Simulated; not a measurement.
# O4Bi2IEr, a composed functional: a self-consistent calculation at fixed positions

Program: an electronic-structure code (development build), plane waves with its own PAW datasets. The cell is a slab in vacuum. It was generated, and needn't be a real material.

## Input

Lengths are in Å, energies in eV and positions fractional. Keys for the starting density, mixing and convergence are left out.

```yaml
crystal:
  lattice:
    - [5.548508, 0.0, 0.0]
    - [-0.405631, -9.982333, 0.0]
    - [0.0, 0.0, 14.900008]
  atoms:
    - { symbol: O, position: [0.394895, 0.146817, 0.145951] }
    - { symbol: O, position: [0.892036, 0.133025, 0.139131] }
    - { symbol: O, position: [0.376707, 0.86409, 0.143779] }
    - { symbol: O, position: [0.882675, 0.863767, 0.146854] }
    - { symbol: Bi, position: [0.639122, 0.254591, 0.049993] }
    - { symbol: Bi, position: [0.633169, 0.750423, 0.048422] }
    - { symbol: I, position: [0.127411, 0.497937, 0.049337] }
    - { symbol: Er, position: [0.127364, 0.997014, 0.042816] }
kpoints:
  mp_grid: { grid: [3, 2, 1], shift: [0.5, 0.0, 0.0] }
magnetization:
  spin_polarized: false
scf:
  occupations: { method: fermi_dirac }
  lower_state_search: "off"
hamiltonian:
  pseudopotentials: { kind: paw }
  xc: { exchange: { pbe: 0.19, rpbe: 0.81 }, correlation: pbe }
basis:
  ecutwfc: 420
```

## Result

- Free energy: -46702.7965 eV per cell, -5837.8496 eV per atom (its zero depends on the PAW datasets)
- Energy extrapolated to zero smearing: -46702.4134 eV per cell
- Valence electrons: 93
- k-points at the start of the run: 4
- Spin: not polarised

Electrons near each atom are the smooth valence density's integral over a sphere (radii in Å: O 0.95, Bi 1.40, I 1.40, Er 1.40). The spheres may overlap, only waves up to 11 Å⁻¹ are summed, and the values aren't ionic charges.

| Atom | Electrons |
|---|---|
| O 1 | 5.36 |
| O 2 | 5.36 |
| O 3 | 5.34 |
| O 4 | 5.35 |
| Bi 5 | 12.63 |
| Bi 6 | 12.61 |
| I 7 | 15.03 |
| Er 8 | 19.87 |

Long-wave Fourier components of the smooth valence density, as its integral over the cell times exp(-iG·r), in electrons:

| h k l | d, Å | Re | Im |
|---|---|---|---|
| 0 0 1 | 14.900 | 78.5 | -38.7 |
| 0 1 0 | 9.982 | 19.5 | 0.02 |
| 0 1 1 | 8.293 | 13.3 | -12.7 |
| 0 1 -1 | 8.293 | 13.6 | 12.7 |
| 0 0 2 | 7.450 | 45.3 | -57.1 |
| 0 1 2 | 5.971 | 0.23 | -15.5 |
| 0 1 -2 | 5.971 | 0.93 | 15.7 |
| 1 0 0 | 5.544 | 7.62 | -5.95 |
| 1 0 1 | 5.196 | 5.93 | -7.59 |
| 1 0 -1 | 5.196 | 8.90 | -3.87 |
| 0 2 0 | 4.991 | 5.77 | 1.89 |
| 0 0 3 | 4.967 | 14.7 | -51.4 |
| 1 -1 0 | 4.932 | 3.03 | -3.15 |
| 1 1 0 | 4.765 | 3.73 | -2.81 |

This state isn't known to be the ground state.
